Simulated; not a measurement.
# Ni2Si2Sm, a composed functional: a self-consistent calculation at fixed positions

Program: an electronic-structure code (development build), plane waves with its own PAW datasets. The cell is a known structure type with other elements put in, at an estimated volume. It was generated, and needn't be a real material.

## Input

Lengths are in Å, energies in eV and positions fractional. Keys for the starting density, mixing and convergence are left out.

```yaml
crystal:
  lattice:
    - [0.0, 4.045539, 0.0]
    - [4.045539, 0.0, 0.0]
    - [2.022769, 2.022769, -4.82012]
  atoms:
    - { symbol: Ni, position: [0.75, 0.25, 0.5] }
    - { symbol: Ni, position: [0.25, 0.75, 0.5] }
    - { symbol: Si, position: [0.41, 0.41, 0.18] }
    - { symbol: Si, position: [0.59, 0.59, 0.82] }
    - { symbol: Sm, position: [0.0, 0.0, 0.0] }
kpoints:
  mp_grid: { grid: [5, 5, 4], shift: [0.0, 0.0, 0.0] }
magnetization:
  spin_polarized: false
scf:
  occupations: { method: fermi_dirac }
  lower_state_search: "off"
hamiltonian:
  pseudopotentials: { kind: paw }
  xc: { exchange: { rpbe: 0.43, slater: 0.57 }, correlation: pbe }
basis:
  ecutwfc: 420
```

## Result

- Free energy: -20892.8705 eV per cell, -4178.5741 eV per atom (its zero depends on the PAW datasets)
- Energy extrapolated to zero smearing: -20892.4653 eV per cell
- Valence electrons: 60
- k-points at the start of the run: 33
- Spin: not polarised

Electrons near each atom are the smooth valence density's integral over a sphere (radii in Å: Ni 1.38, Si 1.40, Sm 1.40). The spheres may overlap, only waves up to 11 Å⁻¹ are summed, and the values aren't ionic charges.

| Atom | Electrons |
|---|---|
| Ni 1 | 17.48 |
| Ni 2 | 17.48 |
| Si 3 | 4.12 |
| Si 4 | 4.12 |
| Sm 5 | 13.76 |

Long-wave Fourier components of the smooth valence density, as its integral over the cell times exp(-iG·r), in electrons:

| h k l | d, Å | Re | Im |
|---|---|---|---|
| 0 0 1 | 4.820 | -17.6 | 0.00 |
| 0 1 0 | 3.730 | 7.36 | 0.00 |
| 0 1 1 | 3.730 | 7.36 | 0.00 |
| 1 0 0 | 3.730 | 7.36 | 0.00 |
| 1 0 1 | 3.730 | 7.36 | 0.00 |
| 1 1 1 | 2.861 | -16.4 | 0.00 |
| 1 -1 0 | 2.861 | -16.4 | 0.00 |
| 0 1 2 | 2.516 | 7.01 | 0.00 |
| 0 1 -1 | 2.516 | 7.01 | 0.00 |
| 1 0 2 | 2.516 | 7.01 | 0.00 |
| 1 0 -1 | 2.516 | 7.01 | 0.00 |
| 1 1 0 | 2.460 | 31.7 | 0.00 |
| 1 1 2 | 2.460 | 31.7 | 0.00 |
| 1 -1 1 | 2.460 | 31.7 | 0.00 |

This state isn't known to be the ground state.
